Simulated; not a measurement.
# SnHgK2Se4, PBE: a self-consistent calculation at fixed positions

Program: an electronic-structure code (development build), plane waves with its own PAW datasets. The cell is strained, with displaced atoms. It was generated, and needn't be a real material.

## Input

Lengths are in Å, energies in eV and positions fractional. Keys for the starting density, mixing and convergence are left out.

```yaml
crystal:
  lattice:
    - [-4.140522, 3.913592, 3.567078]
    - [3.982386, -3.892846, 3.359409]
    - [4.258828, 4.011152, -3.542994]
  atoms:
    - { symbol: Sn, position: [0.514522, 0.524811, 0.030771] }
    - { symbol: Hg, position: [0.028043, 0.0187, 0.017866] }
    - { symbol: K, position: [0.472127, 0.997505, 0.49875] }
    - { symbol: K, position: [0.010905, 0.475129, 0.493302] }
    - { symbol: Se, position: [0.539347, 0.559187, 0.649484] }
    - { symbol: Se, position: [0.439013, 0.068235, 0.005694] }
    - { symbol: Se, position: [0.933479, 0.917692, 0.327539] }
    - { symbol: Se, position: [0.109084, 0.448921, 0.99033] }
kpoints:
  mp_grid: { grid: [4, 4, 3], shift: [0.0, 0.0, 0.5] }
magnetization:
  spin_polarized: false
scf:
  occupations: { method: fermi_dirac, width: 0.0129 }
  lower_state_search: "off"
hamiltonian:
  pseudopotentials: { kind: paw }
  xc: pbe
basis:
  ecutwfc: 420
```

## Result

- Free energy: -44794.6806 eV per cell, -5599.3351 eV per atom (its zero depends on the PAW datasets)
- Energy extrapolated to zero smearing: -44794.6806 eV per cell
- Valence electrons: 116
- k-points at the start of the run: 26
- Spin: not polarised

Electrons near each atom are the smooth valence density's integral over a sphere (radii in Å: Sn 1.40, Hg 1.40, K 1.40, Se 1.40). The spheres may overlap, only waves up to 11 Å⁻¹ are summed, and the values aren't ionic charges.

| Atom | Electrons |
|---|---|
| Sn 1 | 12.30 |
| Hg 2 | 18.61 |
| K 3 | 7.84 |
| K 4 | 7.86 |
| Se 5 | 14.95 |
| Se 6 | 14.94 |
| Se 7 | 15.12 |
| Se 8 | 15.06 |

Long-wave Fourier components of the smooth valence density, as its integral over the cell times exp(-iG·r), in electrons:

| h k l | d, Å | Re | Im |
|---|---|---|---|
| 0 0 1 | 5.794 | 27.4 | -5.21 |
| 1 -1 0 | 5.626 | 25.3 | 2.23 |
| 1 0 -1 | 5.420 | 2.88 | 2.18 |
| 1 0 0 | 5.230 | 2.52 | -8.65 |
| 0 1 -1 | 5.194 | 5.06 | 6.31 |
| 0 1 0 | 5.183 | 4.27 | 0.54 |
| 1 -1 -1 | 4.116 | 11.5 | 4.85 |
| 1 -1 1 | 3.961 | 4.56 | -3.78 |
| 1 1 -1 | 3.461 | -12.0 | 1.36 |
| 1 0 -2 | 3.313 | 1.37 | -40.0 |
| 2 -1 -1 | 3.258 | 10.1 | 31.8 |
| 0 1 -2 | 3.219 | 2.63 | -30.0 |
| 0 1 1 | 3.212 | 7.55 | -30.9 |
| 1 0 1 | 3.184 | 6.35 | -32.5 |

This state isn't known to be the ground state.
